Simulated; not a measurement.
# O6Lu2H6Si2Ni2Ho2, PBE: a self-consistent calculation at fixed positions

Program: an electronic-structure code (development build), plane waves with its own PAW datasets. The cell is a stack of two films. It was generated, and needn't be a real material.

## Input

Lengths are in Å, energies in eV and positions fractional. Keys for the starting density, mixing and convergence are left out.

```yaml
crystal:
  lattice:
    - [3.854779, -0.027367, 0.12583]
    - [0.049864, -6.76964, -0.054001]
    - [0.318277, 0.074966, 9.272795]
  atoms:
    - { symbol: O, position: [0.243627, 0.758838, 0.202089] }
    - { symbol: O, position: [0.730764, 0.12367, 0.252817] }
    - { symbol: O, position: [0.221969, 0.351185, 0.105632] }
    - { symbol: O, position: [0.732828, 0.749619, 0.398671] }
    - { symbol: O, position: [0.225841, 0.402405, 0.358119] }
    - { symbol: O, position: [0.711323, 0.657669, 0.022684] }
    - { symbol: Lu, position: [0.225364, 0.007879, 0.378248] }
    - { symbol: Lu, position: [0.738725, 0.510884, 0.226212] }
    - { symbol: H, position: [0.255381, 0.806066, 0.130503] }
    - { symbol: H, position: [0.735116, 0.016895, 0.20166] }
    - { symbol: H, position: [0.251415, 0.211815, 0.135868] }
    - { symbol: H, position: [0.73366, 0.222024, 0.001678] }
    - { symbol: H, position: [0.21777, 0.526958, 0.403998] }
    - { symbol: H, position: [0.719101, 0.303303, 0.468896] }
    - { symbol: Si, position: [0.070806, 0.736572, 0.602173] }
    - { symbol: Si, position: [0.609157, 0.244618, 0.736265] }
    - { symbol: Ni, position: [0.096448, 0.233308, 0.596742] }
    - { symbol: Ni, position: [0.612654, 0.742825, 0.731646] }
    - { symbol: Ho, position: [0.111072, 0.99073, 0.873456] }
    - { symbol: Ho, position: [0.100065, 0.490319, 0.872184] }
kpoints:
  mp_grid: { grid: [5, 3, 2], shift: [0.0, 0.0, 0.5] }
magnetization:
  spin_polarized: false
scf:
  occupations: { method: fermi_dirac }
  lower_state_search: "off"
hamiltonian:
  pseudopotentials: { kind: paw }
  xc: pbe
basis:
  ecutwfc: 420
```

## Result

- Free energy: -68551.3892 eV per cell, -3427.5695 eV per atom (its zero depends on the PAW datasets)
- Energy extrapolated to zero smearing: -68550.6847 eV per cell
- Valence electrons: 178
- k-points at the start of the run: 15
- Spin: not polarised

Electrons near each atom are the smooth valence density's integral over a sphere (radii in Å: O 0.95, Lu 1.40, H 0.66, Si 1.40, Ni 1.38, Ho 1.40). The spheres may overlap, only waves up to 11 Å⁻¹ are summed, and the values aren't ionic charges.

| Atom | Electrons |
|---|---|
| O 1 | 6.08 |
| O 2 | 5.95 |
| O 3 | 5.80 |
| O 4 | 5.53 |
| O 5 | 5.85 |
| O 6 | 5.58 |
| Lu 7 | 22.83 |
| Lu 8 | 22.90 |
| H 9 | 1.89 |
| H 10 | 1.41 |
| H 11 | 1.00 |
| H 12 | 0.56 |
| H 13 | 1.15 |
| H 14 | 0.53 |
| Si 15 | 3.35 |
| Si 16 | 3.36 |
| Ni 17 | 17.65 |
| Ni 18 | 17.74 |
| Ho 19 | 18.98 |
| Ho 20 | 19.03 |

Long-wave Fourier components of the smooth valence density, as its integral over the cell times exp(-iG·r), in electrons:

| h k l | d, Å | Re | Im |
|---|---|---|---|
| 0 0 1 | 9.257 | -0.98 | -5.56 |
| 0 1 0 | 6.768 | -5.73 | 3.03 |
| 0 1 -1 | 5.508 | -16.1 | 2.86 |
| 0 1 1 | 5.420 | -26.2 | 18.4 |
| 0 0 2 | 4.628 | -33.5 | 27.2 |
| 0 1 -2 | 3.851 | 22.7 | -37.7 |
| 1 0 0 | 3.848 | 26.7 | -16.9 |
| 0 1 2 | 3.791 | 3.83 | 6.30 |
| 1 0 1 | 3.641 | 14.4 | 19.7 |
| 1 0 -1 | 3.471 | -5.94 | -3.64 |
| 0 2 0 | 3.384 | 21.7 | -5.05 |
| 1 1 0 | 3.367 | -19.5 | -52.6 |
| 1 -1 0 | 3.323 | 27.6 | -7.66 |
| 1 1 1 | 3.217 | -0.54 | 3.77 |

This state isn't known to be the ground state.
